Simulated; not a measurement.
# C8Sc, PBE: a self-consistent calculation at fixed positions

Program: an electronic-structure code (development build), plane waves with its own PAW datasets. The system is an isolated atom, molecule or cluster in a periodic box.

## Input

Lengths are in Å, energies in eV and positions fractional. Keys for the starting density, mixing and convergence are left out.

```yaml
crystal:
  lattice:
    - [15.628907, 0.0, 0.0]
    - [0.0, 15.628907, 0.0]
    - [0.0, 0.0, 15.628907]
  atoms:
    - { symbol: C, position: [0.47586042, 0.398379852, 0.37972955] }
    - { symbol: C, position: [0.401033301, 0.398379852, 0.436837893] }
    - { symbol: C, position: [0.534730518, 0.602413435, 0.6116972] }
    - { symbol: C, position: [0.608991961, 0.602413435, 0.554798814] }
    - { symbol: C, position: [0.401033301, 0.601620148, 0.436837893] }
    - { symbol: C, position: [0.47586042, 0.601620148, 0.37972955] }
    - { symbol: C, position: [0.534730518, 0.397586565, 0.6116972] }
    - { symbol: C, position: [0.608991961, 0.397586565, 0.554798814] }
    - { symbol: Sc, position: [0.5, 0.5, 0.5] }
kpoints:
  mp_grid: { grid: [1, 1, 1], shift: [0.0, 0.0, 0.0] }
magnetization:
  spin_polarized: false
scf:
  occupations: { method: fermi_dirac, width: 0.0723 }
  lower_state_search: "off"
hamiltonian:
  pseudopotentials: { kind: paw }
  xc: pbe
basis:
  ecutwfc: 420
```

## Result

- Free energy: -4114.9483 eV per cell, -457.2165 eV per atom (its zero depends on the PAW datasets)
- Energy extrapolated to zero smearing: -4114.7879 eV per cell
- Valence electrons: 43
- k-points at the start of the run: 1
- Spin: not polarised

Electrons near each atom are the smooth valence density's integral over a sphere (radii in Å: C 1.06, Sc 1.40). The spheres may overlap, only waves up to 11 Å⁻¹ are summed, and the values aren't ionic charges.

| Atom | Electrons |
|---|---|
| C 1 | 3.51 |
| C 2 | 3.53 |
| C 3 | 3.54 |
| C 4 | 3.52 |
| C 5 | 3.53 |
| C 6 | 3.51 |
| C 7 | 3.54 |
| C 8 | 3.52 |
| Sc 9 | 9.41 |

Long-wave Fourier components of the smooth valence density, as its integral over the cell times exp(-iG·r), in electrons:

| h k l | d, Å | Re | Im |
|---|---|---|---|
| 0 0 1 | 15.629 | -36.8 | -0.71 |
| 0 1 0 | 15.629 | -35.6 | 0.00 |
| 1 0 0 | 15.629 | -38.4 | 0.92 |
| 0 1 1 | 11.051 | 30.8 | 0.58 |
| 0 1 -1 | 11.051 | 30.8 | -0.58 |
| 1 0 1 | 11.051 | 27.5 | -0.11 |
| 1 0 -1 | 11.051 | 38.0 | -1.65 |
| 1 1 0 | 11.051 | 32.0 | -0.70 |
| 1 -1 0 | 11.051 | 32.0 | -0.70 |
| 1 1 1 | 9.023 | -23.4 | 0.05 |
| 1 1 -1 | 9.023 | -31.7 | 1.30 |
| 1 -1 1 | 9.023 | -23.4 | 0.05 |
| 1 -1 -1 | 9.023 | -31.7 | 1.30 |
| 0 0 2 | 7.814 | 22.0 | 0.66 |

This state isn't known to be the ground state.
